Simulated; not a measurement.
# TeSnB2O6, a composed functional: a self-consistent calculation at fixed positions

Program: an electronic-structure code (development build), plane waves with its own PAW datasets. The cell is a known structure type with other elements put in, then strained and with its atoms displaced. It was generated, and needn't be a real material.

## Input

Lengths are in Å, energies in eV and positions fractional. Keys for the starting density, mixing and convergence are left out.

```yaml
crystal:
  lattice:
    - [5.220932, -0.01753, 0.052447]
    - [-2.625647, 4.575418, 0.02775]
    - [0.066363, -2.977598, 5.514511]
  atoms:
    - { symbol: Te, position: [0.99493, 0.975954, 0.001712] }
    - { symbol: Sn, position: [0.507721, 0.004479, 0.513311] }
    - { symbol: B, position: [0.235249, 0.487384, 0.735575] }
    - { symbol: B, position: [0.753131, 0.501452, 0.261011] }
    - { symbol: O, position: [0.540325, 0.485528, 0.750689] }
    - { symbol: O, position: [0.25227, 0.78439, 0.733811] }
    - { symbol: O, position: [0.950423, 0.216351, 0.734817] }
    - { symbol: O, position: [0.468501, 0.53511, 0.259529] }
    - { symbol: O, position: [0.74813, 0.225199, 0.264513] }
    - { symbol: O, position: [0.036938, 0.779898, 0.25544] }
kpoints:
  mp_grid: { grid: [4, 5, 3], shift: [0.5, 0.0, 0.0] }
magnetization:
  spin_polarized: false
scf:
  occupations: { method: fermi_dirac, width: 0.0222 }
  lower_state_search: "off"
hamiltonian:
  pseudopotentials: { kind: paw }
  xc: { exchange: r2scan, correlation: pbe }
basis:
  ecutwfc: 500
```

## Result

- Free energy: -16755.3269 eV per cell, -1675.5327 eV per atom (its zero depends on the PAW datasets)
- Energy extrapolated to zero smearing: -16755.3267 eV per cell
- Valence electrons: 72
- k-points at the start of the run: 30
- Spin: not polarised

Electrons near each atom are the smooth valence density's integral over a sphere (radii in Å: Te 1.40, Sn 1.40, B 1.15, O 0.95). The spheres may overlap, only waves up to 11 Å⁻¹ are summed, and the values aren't ionic charges.

| Atom | Electrons |
|---|---|
| Te 1 | 13.60 |
| Sn 2 | 12.10 |
| B 3 | 3.70 |
| B 4 | 3.88 |
| O 5 | 5.68 |
| O 6 | 5.75 |
| O 7 | 5.78 |
| O 8 | 5.68 |
| O 9 | 5.77 |
| O 10 | 5.74 |

Long-wave Fourier components of the smooth valence density, as its integral over the cell times exp(-iG·r), in electrons:

| h k l | d, Å | Re | Im |
|---|---|---|---|
| 0 0 1 | 5.548 | -0.75 | 0.73 |
| 1 0 0 | 4.393 | 1.36 | 1.57 |
| 1 -1 0 | 4.379 | -0.02 | -1.13 |
| 0 1 -1 | 4.376 | -0.24 | 1.16 |
| 0 1 0 | 4.044 | 11.5 | 1.88 |
| 1 -1 1 | 3.999 | 13.8 | -2.94 |
| 1 0 -1 | 3.923 | 12.1 | 0.77 |
| 1 0 1 | 3.107 | 24.2 | -0.80 |
| 1 -1 -1 | 3.061 | 24.5 | -0.77 |
| 0 1 -2 | 3.039 | 24.5 | 2.90 |
| 0 0 2 | 2.774 | -11.0 | -1.54 |
| 0 1 1 | 2.721 | 2.53 | 2.45 |
| 1 -1 2 | 2.693 | 2.97 | 0.86 |
| 1 0 -2 | 2.643 | 2.64 | 0.02 |

This state isn't known to be the ground state.
